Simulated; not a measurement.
# Mo2O4, r2SCAN with spin-orbit coupling: a self-consistent calculation at fixed positions

Program: an electronic-structure code (development build), plane waves with its own PAW datasets. The cell is a known structure type with other elements put in, at an estimated volume. It was generated, and needn't be a real material.

## Input

Lengths are in Å, energies in eV and positions fractional. Keys for the starting density, mixing and convergence are left out.

```yaml
crystal:
  lattice:
    - [0.0, 2.361779, 2.361779]
    - [4.723558, 0.0, 4.723558]
    - [2.361779, 2.361779, 0.0]
  atoms:
    - { symbol: Mo, position: [0.0, 0.0, 0.0], spin: 2, spin_axis: [0.70711, 0.70711, 0.0] }
    - { symbol: Mo, position: [0.0, 0.5, 0.0], spin: -2, spin_axis: [0.70711, 0.70711, 0.0] }
    - { symbol: O, position: [0.25, 0.125, 0.25] }
    - { symbol: O, position: [0.25, 0.625, 0.25] }
    - { symbol: O, position: [0.75, 0.375, 0.75] }
    - { symbol: O, position: [0.75, 0.875, 0.75] }
kpoints:
  mp_grid: { grid: [7, 4, 7], shift: [0.0, 0.0, 0.0] }
magnetization:
  noncollinear: true
  spin_orbit: true
scf:
  occupations: { method: fermi_dirac, width: 0.0107 }
hamiltonian:
  pseudopotentials: { kind: paw_fr }
  xc: r2scan
basis:
  ecutwfc: 500
```

## Result

- Free energy: -12198.4638 eV per cell, -2033.0773 eV per atom (its zero depends on the PAW datasets)
- Energy extrapolated to zero smearing: -12198.4638 eV per cell
- Valence electrons: 52
- k-points at the start of the run: 99
- Spin: spinor wavefunctions
- Total spin moment of the cell: about (0.0, 0.0, 0.0) μB

Electrons near each atom are the smooth valence density's integral over a sphere (radii in Å: Mo 1.40, O 0.95). The spheres may overlap, only waves up to 11 Å⁻¹ are summed, and the values aren't ionic charges. The spin moments are the program's own, under a smooth weight round each atom that overlaps its neighbours', so an atom can show some of a neighbour's spin and they needn't add up to the total.

| Atom | Electrons | Spin moment (x, y, z), μB |
|---|---|---|
| Mo 1 | 13.39 | 0.93, 0.93, 0.00 |
| Mo 2 | 13.39 | -0.93, -0.93, 0.00 |
| O 3 | 5.95 | 0.14, 0.14, 0.00 |
| O 4 | 5.95 | -0.14, -0.14, 0.00 |
| O 5 | 5.95 | -0.14, -0.14, 0.00 |
| O 6 | 5.95 | 0.14, 0.14, 0.00 |

Long-wave Fourier components of the smooth valence density, as the integral over the cell of the density times exp(-iG·r), in electrons:

| h k l | d, Å | Re | Im |
|---|---|---|---|
| 0 0 1 | 2.727 | 13.8 | 0.00 |
| 0 2 0 | 2.727 | 13.8 | 0.00 |
| 1 0 0 | 2.727 | 13.8 | 0.00 |
| 1 2 1 | 2.727 | 13.8 | 0.00 |
| 0 2 1 | 2.362 | -3.47 | 0.00 |
| 1 0 1 | 2.362 | -3.47 | 0.00 |
| 1 2 0 | 2.362 | -3.47 | 0.00 |
| 0 2 -1 | 1.670 | 15.2 | 0.00 |
| 1 0 -1 | 1.670 | 15.2 | 0.00 |
| 1 2 2 | 1.670 | 15.2 | 0.00 |
| 1 4 1 | 1.670 | 15.2 | 0.00 |
| 1 -2 0 | 1.670 | 15.2 | 0.00 |
| 2 2 1 | 1.670 | 15.2 | 0.00 |
| 0 2 2 | 1.424 | 3.74 | 0.00 |

This state isn't known to be the ground state.
